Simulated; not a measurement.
# CaGe2Au2, PBEsol: a self-consistent calculation at fixed positions

Program: an electronic-structure code (development build), plane waves with its own PAW datasets. The cell is a crystal's, with a point defect. It was generated, and needn't be a real material.

## Input

Lengths are in Å, energies in eV and positions fractional. Keys for the starting density, mixing and convergence are left out.

```yaml
crystal:
  lattice:
    - [-0.036029, 4.355012, -0.044617]
    - [4.429072, -0.036029, -0.000629]
    - [2.197248, 2.211007, -5.039943]
  atoms:
    - { symbol: Ca, position: [0.01078, 0.007128, 0.994443] }
    - { symbol: Ge, position: [0.732159, 0.207033, 0.509913] }
    - { symbol: Au, position: [0.262591, 0.778686, 0.443164] }
    - { symbol: Ge, position: [0.332732, 0.322209, 0.298971] }
    - { symbol: Au, position: [0.659682, 0.651418, 0.758187] }
kpoints:
  mp_grid: { grid: [5, 5, 4], shift: [0.0, 0.0, 0.5] }
magnetization:
  spin_polarized: false
scf:
  occupations: { method: fermi_dirac }
  lower_state_search: "off"
hamiltonian:
  pseudopotentials: { kind: paw }
  xc: pbesol
basis:
  ecutwfc: 420
```

## Result

- Free energy: -36315.4447 eV per cell, -7263.0889 eV per atom (its zero depends on the PAW datasets)
- Energy extrapolated to zero smearing: -36315.4202 eV per cell
- Valence electrons: 76
- k-points at the start of the run: 50
- Spin: not polarised

Electrons near each atom are the smooth valence density's integral over a sphere (radii in Å: Ca 1.40, Ge 1.40, Au 1.40). The spheres may overlap, only waves up to 11 Å⁻¹ are summed, and the values aren't ionic charges.

| Atom | Electrons |
|---|---|
| Ca 1 | 8.40 |
| Ge 2 | 13.29 |
| Au 3 | 18.27 |
| Ge 4 | 13.57 |
| Au 5 | 18.11 |

Long-wave Fourier components of the smooth valence density, as its integral over the cell times exp(-iG·r), in electrons:

| h k l | d, Å | Re | Im |
|---|---|---|---|
| 0 0 1 | 5.016 | -21.8 | -0.14 |
| 0 1 1 | 4.052 | -13.1 | -3.37 |
| 0 1 0 | 4.051 | -0.78 | 4.82 |
| 1 0 1 | 4.024 | -16.6 | 3.56 |
| 1 0 0 | 3.964 | -8.78 | -1.24 |
| 1 -1 0 | 3.131 | 5.85 | -1.08 |
| 1 1 1 | 3.080 | 4.62 | -6.94 |
| 1 0 2 | 2.679 | 24.2 | -4.89 |
| 1 -1 1 | 2.673 | 20.9 | 4.75 |
| 0 1 2 | 2.670 | 14.0 | -4.55 |
| 0 1 -1 | 2.668 | 13.8 | 4.34 |
| 1 1 2 | 2.642 | 27.5 | 6.74 |
| 1 -1 -1 | 2.639 | 21.6 | -5.34 |
| 1 0 -1 | 2.626 | 27.8 | 4.06 |

This state isn't known to be the ground state.
